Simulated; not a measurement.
# ClBi2O4F, PBEsol with spin-orbit coupling: a self-consistent calculation at fixed positions

Program: an electronic-structure code (development build), plane waves with its own PAW datasets. The cell is a known structure type with other elements put in, then strained and with its atoms displaced. It was generated, and needn't be a real material.

## Input

Lengths are in Å, energies in eV and positions fractional. Keys for the starting density, mixing and convergence are left out.

```yaml
crystal:
  lattice:
    - [3.631308, -0.031515, 0.003636]
    - [-0.031515, 3.663344, 0.018488]
    - [0.008413, 0.042781, 8.480715]
  atoms:
    - { symbol: Cl, position: [0.000525, 0.9877, 0.503094] }
    - { symbol: Bi, position: [0.512444, 0.49496, 0.723319] }
    - { symbol: Bi, position: [0.486959, 0.509288, 0.277923] }
    - { symbol: O, position: [0.499289, 0.970773, 0.837763] }
    - { symbol: O, position: [0.992685, 0.510714, 0.838244] }
    - { symbol: O, position: [0.489757, 0.988428, 0.147605] }
    - { symbol: O, position: [0.979466, 0.485714, 0.150671] }
    - { symbol: F, position: [0.985226, 0.988901, 0.005232] }
kpoints:
  mp_grid: { grid: [5, 5, 2], shift: [0.0, 0.5, 0.5] }
magnetization:
  noncollinear: true
  spin_orbit: true
scf:
  occupations: { method: fermi_dirac }
hamiltonian:
  pseudopotentials: { kind: paw_fr }
  xc: pbesol
basis:
  ecutwfc: 420
```

## Result

- Free energy: -28657.3971 eV per cell, -3582.1746 eV per atom (its zero depends on the PAW datasets)
- Energy extrapolated to zero smearing: -28657.2504 eV per cell
- Valence electrons: 68
- k-points at the start of the run: 25
- Spin: spinor wavefunctions, with every site's spin moment under 0.01 μB

Electrons near each atom are the smooth valence density's integral over a sphere (radii in Å: Cl 1.28, Bi 1.40, O 0.95, F 0.96). The spheres may overlap, only waves up to 11 Å⁻¹ are summed, and the values aren't ionic charges.

| Atom | Electrons |
|---|---|
| Cl 1 | 6.19 |
| Bi 2 | 13.19 |
| Bi 3 | 13.04 |
| O 4 | 5.55 |
| O 5 | 5.56 |
| O 6 | 5.48 |
| O 7 | 5.50 |
| F 8 | 6.38 |

Long-wave Fourier components of the smooth valence density, as its integral over the cell times exp(-iG·r), in electrons:

| h k l | d, Å | Re | Im |
|---|---|---|---|
| 0 0 1 | 8.480 | 8.72 | 0.46 |
| 0 0 2 | 4.240 | -16.1 | -1.02 |
| 0 1 0 | 3.663 | -8.51 | 2.11 |
| 1 0 0 | 3.631 | -8.33 | 0.99 |
| 0 1 1 | 3.375 | 4.45 | 0.53 |
| 0 1 -1 | 3.350 | 5.04 | 0.70 |
| 1 0 1 | 3.340 | 3.36 | 0.69 |
| 1 0 -1 | 3.335 | 5.88 | 0.95 |
| 0 0 3 | 2.827 | -6.98 | -2.40 |
| 0 1 2 | 2.786 | 20.8 | -0.66 |
| 1 0 2 | 2.761 | 21.9 | -0.14 |
| 0 1 -2 | 2.758 | 22.9 | 0.63 |
| 1 0 -2 | 2.755 | 20.9 | 0.77 |
| 1 -1 0 | 2.601 | 5.15 | 0.22 |

A later search on this cell and these settings reached a state 50 meV per atom lower, so the state above isn't the ground state.
